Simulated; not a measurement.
# Te2, r2SCAN: a self-consistent calculation at fixed positions

Program: an electronic-structure code (development build), plane waves with its own PAW datasets. The cell is a crystal's, with a point defect. It was generated, and needn't be a real material.

## Input

Lengths are in Å, energies in eV and positions fractional. Keys for the starting density, mixing and convergence are left out.

```yaml
crystal:
  lattice:
    - [3.525089, 2.097541, -0.107025]
    - [3.505965, -2.066345, -0.17515]
    - [0.195501, -0.078374, -5.121676]
  atoms:
    - { symbol: Te, position: [0.666336, 0.659635, 0.722984] }
    - { symbol: Te, position: [0.362531, 0.333078, 0.316751] }
kpoints:
  mp_grid: { grid: [5, 5, 4], shift: [0.0, 0.0, 0.0] }
magnetization:
  spin_polarized: false
scf:
  occupations: { method: fermi_dirac }
  lower_state_search: "off"
hamiltonian:
  pseudopotentials: { kind: paw }
  xc: r2scan
basis:
  ecutwfc: 500
```

## Result

- Free energy: -13988.7790 eV per cell, -6994.3895 eV per atom (its zero depends on the PAW datasets)
- Energy extrapolated to zero smearing: -13988.7504 eV per cell
- Valence electrons: 32
- k-points at the start of the run: 51
- Spin: not polarised

Electrons near each atom are the smooth valence density's integral over a sphere (radii in Å: Te 1.40). The spheres may overlap, only waves up to 11 Å⁻¹ are summed, and the values aren't ionic charges.

| Atom | Electrons |
|---|---|
| Te 1 | 13.86 |
| Te 2 | 13.86 |

Long-wave Fourier components of the smooth valence density, as its integral over the cell times exp(-iG·r), in electrons:

| h k l | d, Å | Re | Im |
|---|---|---|---|
| 0 0 1 | 5.108 | -7.41 | 0.93 |
| 1 0 0 | 3.597 | -12.3 | 1.12 |
| 0 1 0 | 3.563 | -11.0 | -0.25 |
| 1 1 0 | 3.507 | -8.35 | 0.57 |
| 0 1 1 | 3.019 | -12.4 | 1.27 |
| 1 1 1 | 3.003 | 18.2 | -3.55 |
| 1 0 1 | 2.958 | -11.0 | 2.40 |
| 1 0 -1 | 2.924 | 17.2 | 0.59 |
| 0 1 -1 | 2.834 | 17.0 | 2.53 |
| 1 1 -1 | 2.791 | -13.2 | -0.76 |
| 0 0 2 | 2.554 | -12.9 | 3.28 |
| 1 1 2 | 2.146 | -2.21 | 0.73 |
| 0 1 2 | 2.145 | 11.6 | -2.67 |
| 1 0 2 | 2.095 | 11.2 | -3.98 |

This state isn't known to be the ground state.
